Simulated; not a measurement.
# Te4Ag6K2, r2SCAN: a self-consistent calculation at fixed positions

Program: an electronic-structure code (development build), plane waves with its own PAW datasets. The cell is a known structure type with other elements put in, at an estimated volume. It was generated, and needn't be a real material.

## Input

Lengths are in Å, energies in eV and positions fractional. Keys for the starting density, mixing and convergence are left out.

```yaml
crystal:
  lattice:
    - [0.0, 4.565718, 0.0]
    - [8.747061, -2.282859, 0.0]
    - [3.428903, 0.0, -8.546889]
  atoms:
    - { symbol: Te, position: [0.5213, 0.0426, 0.7577] }
    - { symbol: Te, position: [0.4787, 0.9574, 0.2423] }
    - { symbol: Ag, position: [0.5843, 0.1686, 0.3976] }
    - { symbol: Ag, position: [0.4157, 0.8314, 0.6024] }
    - { symbol: Te, position: [0.7983, 0.5966, 0.6939] }
    - { symbol: Te, position: [0.2017, 0.4034, 0.3061] }
    - { symbol: K, position: [0.1336, 0.2672, 0.9554] }
    - { symbol: K, position: [0.8664, 0.7328, 0.0446] }
    - { symbol: Ag, position: [0.9304, 0.8608, 0.4136] }
    - { symbol: Ag, position: [0.0696, 0.1392, 0.5864] }
    - { symbol: Ag, position: [0.6959, 0.3918, 0.5289] }
    - { symbol: Ag, position: [0.3041, 0.6082, 0.4711] }
kpoints:
  mp_grid: { grid: [4, 3, 2], shift: [0.0, 0.0, 0.0] }
magnetization:
  spin_polarized: false
scf:
  occupations: { method: fermi_dirac, width: 0.0966 }
  lower_state_search: "off"
hamiltonian:
  pseudopotentials: { kind: paw }
  xc: r2scan
basis:
  ecutwfc: 500
```

## Result

- Free energy: -76692.9289 eV per cell, -6391.0774 eV per atom (its zero depends on the PAW datasets)
- Energy extrapolated to zero smearing: -76692.9255 eV per cell
- Valence electrons: 196
- k-points at the start of the run: 14
- Spin: not polarised

Electrons near each atom are the smooth valence density's integral over a sphere (radii in Å: Te 1.40, Ag 1.40, K 1.40). The spheres may overlap, only waves up to 11 Å⁻¹ are summed, and the values aren't ionic charges.

| Atom | Electrons |
|---|---|
| Te 1 | 14.21 |
| Te 2 | 14.21 |
| Ag 3 | 18.13 |
| Ag 4 | 18.13 |
| Te 5 | 14.17 |
| Te 6 | 14.17 |
| K 7 | 7.79 |
| K 8 | 7.79 |
| Ag 9 | 18.15 |
| Ag 10 | 18.15 |
| Ag 11 | 18.09 |
| Ag 12 | 18.09 |

Long-wave Fourier components of the smooth valence density, as its integral over the cell times exp(-iG·r), in electrons:

| h k l | d, Å | Re | Im |
|---|---|---|---|
| 0 0 1 | 8.547 | -88.0 | 0.00 |
| 0 1 0 | 8.118 | 15.1 | 0.00 |
| 0 1 1 | 7.427 | -2.23 | 0.00 |
| 0 1 -1 | 5.026 | 5.19 | 0.00 |
| 0 1 2 | 4.542 | -3.87 | 0.00 |
| 1 0 0 | 4.395 | -17.3 | 0.00 |
| 1 -1 0 | 4.395 | -17.3 | 0.00 |
| 0 2 1 | 4.347 | 24.5 | 0.00 |
| 0 0 2 | 4.273 | 19.8 | 0.00 |
| 1 0 1 | 4.080 | 0.73 | 0.00 |
| 1 -1 -1 | 4.080 | 0.73 | 0.00 |
| 0 2 0 | 4.059 | 1.57 | 0.00 |
| 1 0 -1 | 3.758 | 21.6 | 0.00 |
| 1 -1 1 | 3.758 | 21.6 | 0.00 |

This state isn't known to be the ground state.
